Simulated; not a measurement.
# Ag3Rb3Te6, PBE: a self-consistent calculation at fixed positions

Program: an electronic-structure code (development build), plane waves with its own PAW datasets. The cell is a known structure type with other elements put in, then strained and with its atoms displaced. It was generated, and needn't be a real material.

## Input

Lengths are in Å, energies in eV and positions fractional. Keys for the starting density, mixing and convergence are left out.

```yaml
crystal:
  lattice:
    - [2.378116, 3.806206, 0.089447]
    - [-2.41434, 3.82712, 0.181233]
    - [-0.426266, 0.725772, 22.179114]
  atoms:
    - { symbol: Ag, position: [0.019275, 0.988214, 0.503341] }
    - { symbol: Ag, position: [0.326471, 0.337091, 0.665239] }
    - { symbol: Ag, position: [0.660913, 0.663121, 0.334655] }
    - { symbol: Rb, position: [0.977872, 0.010605, 3.3e-05] }
    - { symbol: Rb, position: [0.326751, 0.324441, 0.16144] }
    - { symbol: Rb, position: [0.664452, 0.655314, 0.834756] }
    - { symbol: Te, position: [0.006408, 0.997632, 0.254674] }
    - { symbol: Te, position: [0.974658, 0.019454, 0.74955] }
    - { symbol: Te, position: [0.333395, 0.312388, 0.417334] }
    - { symbol: Te, position: [0.673026, 0.679486, 0.585097] }
    - { symbol: Te, position: [0.323136, 0.342461, 0.917735] }
    - { symbol: Te, position: [0.666234, 0.65922, 0.084127] }
kpoints:
  mp_grid: { grid: [5, 5, 1], shift: [0.0, 0.0, 0.5] }
magnetization:
  spin_polarized: false
scf:
  occupations: { method: fermi_dirac, width: 0.011 }
  lower_state_search: "off"
hamiltonian:
  pseudopotentials: { kind: paw }
  xc: pbe
basis:
  ecutwfc: 420
```

## Result

- Free energy: -74451.5864 eV per cell, -6204.2989 eV per atom (its zero depends on the PAW datasets)
- Energy extrapolated to zero smearing: -74451.5832 eV per cell
- Valence electrons: 180
- k-points at the start of the run: 13
- Spin: not polarised

Electrons near each atom are the smooth valence density's integral over a sphere (radii in Å: Ag 1.40, Rb 1.40, Te 1.40). The spheres may overlap, only waves up to 11 Å⁻¹ are summed, and the values aren't ionic charges.

| Atom | Electrons |
|---|---|
| Ag 1 | 17.79 |
| Ag 2 | 17.77 |
| Ag 3 | 17.78 |
| Rb 4 | 7.59 |
| Rb 5 | 7.58 |
| Rb 6 | 7.58 |
| Te 7 | 13.98 |
| Te 8 | 14.00 |
| Te 9 | 13.88 |
| Te 10 | 13.89 |
| Te 11 | 14.15 |
| Te 12 | 14.17 |

Long-wave Fourier components of the smooth valence density, as its integral over the cell times exp(-iG·r), in electrons:

| h k l | d, Å | Re | Im |
|---|---|---|---|
| 0 0 1 | 22.128 | -20.4 | 0.55 |
| 0 0 2 | 11.064 | 1.06 | -0.57 |
| 0 0 3 | 7.376 | 11.8 | 0.51 |
| 0 0 4 | 5.532 | -2.34 | -2.49 |
| 0 0 5 | 4.426 | -20.8 | 1.83 |
| 0 1 0 | 4.068 | 0.36 | -1.03 |
| 0 1 1 | 4.051 | 6.80 | -2.13 |
| 1 0 0 | 4.042 | 0.95 | -0.52 |
| 1 0 1 | 3.979 | 6.86 | 3.54 |
| 1 0 -1 | 3.974 | -16.5 | 0.88 |
| 0 1 -1 | 3.954 | -21.9 | -0.81 |
| 0 1 2 | 3.906 | 0.99 | 1.39 |
| 1 1 0 | 3.810 | -1.52 | -1.60 |
| 1 0 2 | 3.802 | 0.03 | -3.40 |

This state isn't known to be the ground state.
